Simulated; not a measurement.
# La3Mg3Ag3, r2SCAN: a self-consistent calculation at fixed positions

Program: an electronic-structure code (development build), plane waves with its own PAW datasets. The cell is a known structure type with other elements put in, at an estimated volume. It was generated, and needn't be a real material.

## Input

Lengths are in Å, energies in eV and positions fractional. Keys for the starting density, mixing and convergence are left out.

```yaml
crystal:
  lattice:
    - [7.55778, 0.0, 0.0]
    - [-3.77889, 6.545233, 0.0]
    - [0.0, 0.0, 4.622308]
  atoms:
    - { symbol: La, position: [0.42374, 0.0, 0.0] }
    - { symbol: La, position: [0.57626, 0.57626, 0.0] }
    - { symbol: La, position: [0.0, 0.42374, 0.0] }
    - { symbol: Mg, position: [0.7552, 0.0, 0.5] }
    - { symbol: Mg, position: [0.2448, 0.2448, 0.5] }
    - { symbol: Mg, position: [0.0, 0.7552, 0.5] }
    - { symbol: Ag, position: [0.0, 0.0, 0.0] }
    - { symbol: Ag, position: [0.6667, 0.3333, 0.5] }
    - { symbol: Ag, position: [0.3333, 0.6667, 0.5] }
kpoints:
  mp_grid: { grid: [3, 3, 4], shift: [0.0, 0.0, 0.0] }
magnetization:
  spin_polarized: false
scf:
  occupations: { method: gaussian, width: 0.0165 }
  lower_state_search: "off"
hamiltonian:
  pseudopotentials: { kind: paw }
  xc: r2scan
basis:
  ecutwfc: 500
```

## Result

- Free energy: -47387.3360 eV per cell, -5265.2596 eV per atom (its zero depends on the PAW datasets)
- Energy extrapolated to zero smearing: -47387.3347 eV per cell
- Valence electrons: 120
- k-points at the start of the run: 12
- Spin: not polarised

Electrons near each atom are the smooth valence density's integral over a sphere (radii in Å: La 1.40, Mg 1.40, Ag 1.40). The spheres may overlap, only waves up to 11 Å⁻¹ are summed, and the values aren't ionic charges.

| Atom | Electrons |
|---|---|
| La 1 | 8.18 |
| La 2 | 8.18 |
| La 3 | 8.18 |
| Mg 4 | 8.94 |
| Mg 5 | 8.94 |
| Mg 6 | 8.94 |
| Ag 7 | 18.13 |
| Ag 8 | 18.19 |
| Ag 9 | 18.19 |

Long-wave Fourier components of the smooth valence density, as its integral over the cell times exp(-iG·r), in electrons:

| h k l | d, Å | Re | Im |
|---|---|---|---|
| 0 1 0 | 6.545 | 3.04 | 0.00 |
| 1 0 0 | 6.545 | 3.04 | 0.00 |
| 1 -1 0 | 6.545 | 3.02 | 0.00 |
| 0 0 1 | 4.622 | -20.6 | 0.00 |
| 1 1 0 | 3.779 | 29.8 | 5.52 |
| 1 -2 0 | 3.779 | 29.8 | 5.52 |
| 2 -1 0 | 3.779 | 29.8 | -5.52 |
| 0 1 1 | 3.776 | 16.6 | 0.00 |
| 0 1 -1 | 3.776 | 16.6 | 0.00 |
| 1 0 1 | 3.776 | 16.6 | 0.00 |
| 1 0 -1 | 3.776 | 16.6 | 0.00 |
| 1 -1 1 | 3.776 | 16.6 | 0.00 |
| 1 -1 -1 | 3.776 | 16.6 | 0.00 |
| 0 2 0 | 3.273 | 2.40 | 0.00 |

This state isn't known to be the ground state.
